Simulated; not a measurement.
# Ag, a composed functional: a self-consistent calculation at fixed positions

Program: an electronic-structure code (development build), plane waves with its own PAW datasets. The system is an isolated atom, molecule or cluster in a periodic box.

## Input

Lengths are in Å, energies in eV and positions fractional. Keys for the starting density, mixing and convergence are left out.

```yaml
crystal:
  lattice:
    - [8.414459, 0.0, 0.0]
    - [0.0, 11.867039, 0.0]
    - [0.0, 0.0, 8.527574]
  atoms:
    - { symbol: Ag, position: [0.149576, 0.835149, 0.333381] }
kpoints:
  mp_grid: { grid: [1, 1, 1], shift: [0.0, 0.0, 0.0] }
magnetization:
  spin_polarized: false
scf:
  occupations: { method: fermi_dirac }
  lower_state_search: "off"
hamiltonian:
  pseudopotentials: { kind: paw }
  xc: { exchange: { rpw86: 0.39, pbe: 0.61 }, correlation: pbesol }
basis:
  ecutwfc: 420
```

## Result

- Free energy: -7615.0098 eV per cell, -7615.0098 eV per atom (its zero depends on the PAW datasets)
- Energy extrapolated to zero smearing: -7614.9405 eV per cell
- Valence electrons: 19
- k-points at the start of the run: 1
- Spin: not polarised

Electrons near each atom are the smooth valence density's integral over a sphere (radii in Å: Ag 1.40). The spheres may overlap, only waves up to 11 Å⁻¹ are summed, and the values aren't ionic charges.

| Atom | Electrons |
|---|---|
| Ag 1 | 17.78 |

Long-wave Fourier components of the smooth valence density, as its integral over the cell times exp(-iG·r), in electrons:

| h k l | d, Å | Re | Im |
|---|---|---|---|
| 0 1 0 | 11.867 | 9.40 | 15.8 |
| 0 0 1 | 8.528 | -8.96 | -15.5 |
| 1 0 0 | 8.415 | 10.6 | -14.4 |
| 0 1 1 | 6.925 | 8.52 | -15.2 |
| 0 1 -1 | 6.925 | -17.4 | 0.19 |
| 1 1 0 | 6.864 | 17.3 | 1.67 |
| 1 -1 0 | 6.864 | -6.84 | -16.0 |
| 1 0 1 | 5.989 | -16.8 | -1.81 |
| 1 0 -1 | 5.989 | 6.84 | 15.5 |
| 0 2 0 | 5.934 | -8.12 | 14.8 |
| 1 1 1 | 5.347 | -6.84 | -15.0 |
| 1 1 -1 | 5.347 | -9.57 | 13.4 |
| 1 -1 1 | 5.347 | -9.86 | 13.2 |
| 1 -1 -1 | 5.347 | 16.4 | 1.96 |

This state isn't known to be the ground state.
